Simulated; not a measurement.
# NbCl6, PBE: a self-consistent calculation at fixed positions

Program: an electronic-structure code (development build), plane waves with its own PAW datasets. The system is an isolated atom, molecule or cluster in a periodic box.

## Input

Lengths are in Å, energies in eV and positions fractional. Keys for the starting density, mixing and convergence are left out.

```yaml
crystal:
  lattice:
    - [16.42219, 0.0, 0.0]
    - [0.0, 16.42219, 0.0]
    - [0.0, 0.0, 16.42219]
  atoms:
    - { symbol: Nb, position: [0.5, 0.5, 0.5] }
    - { symbol: Cl, position: [0.649295177, 0.5, 0.5] }
    - { symbol: Cl, position: [0.5, 0.649295177, 0.5] }
    - { symbol: Cl, position: [0.350704823, 0.5, 0.5] }
    - { symbol: Cl, position: [0.5, 0.350704823, 0.5] }
    - { symbol: Cl, position: [0.5, 0.5, 0.649295177] }
    - { symbol: Cl, position: [0.5, 0.5, 0.350704823] }
kpoints:
  mp_grid: { grid: [1, 1, 1], shift: [0.0, 0.0, 0.0] }
magnetization:
  spin_polarized: false
scf:
  occupations: { method: fermi_dirac, width: 0.0285 }
  lower_state_search: "off"
hamiltonian:
  pseudopotentials: { kind: paw }
  xc: pbe
basis:
  ecutwfc: 420
```

## Result

- Free energy: -11035.5561 eV per cell, -1576.5080 eV per atom (its zero depends on the PAW datasets)
- Energy extrapolated to zero smearing: -11035.5176 eV per cell
- Valence electrons: 55
- k-points at the start of the run: 1
- Spin: not polarised

Electrons near each atom are the smooth valence density's integral over a sphere (radii in Å: Nb 1.40, Cl 1.28). The spheres may overlap, only waves up to 11 Å⁻¹ are summed, and the values aren't ionic charges.

| Atom | Electrons |
|---|---|
| Nb 1 | 11.02 |
| Cl 2 | 6.10 |
| Cl 3 | 6.10 |
| Cl 4 | 6.10 |
| Cl 5 | 6.10 |
| Cl 6 | 6.10 |
| Cl 7 | 6.10 |

Long-wave Fourier components of the smooth valence density, as its integral over the cell times exp(-iG·r), in electrons:

| h k l | d, Å | Re | Im |
|---|---|---|---|
| 0 0 1 | 16.422 | -48.0 | 0.00 |
| 0 1 0 | 16.422 | -48.0 | 0.00 |
| 1 0 0 | 16.422 | -48.0 | 0.00 |
| 0 1 1 | 11.612 | 41.3 | 0.00 |
| 0 1 -1 | 11.612 | 41.3 | 0.00 |
| 1 0 1 | 11.612 | 41.3 | 0.00 |
| 1 0 -1 | 11.612 | 41.3 | 0.00 |
| 1 1 0 | 11.612 | 41.3 | 0.00 |
| 1 -1 0 | 11.612 | 41.3 | 0.00 |
| 1 1 1 | 9.481 | -35.0 | 0.00 |
| 1 1 -1 | 9.481 | -35.0 | 0.00 |
| 1 -1 1 | 9.481 | -35.0 | 0.00 |
| 1 -1 -1 | 9.481 | -35.0 | 0.00 |
| 0 0 2 | 8.211 | 33.1 | 0.00 |

This state isn't known to be the ground state.
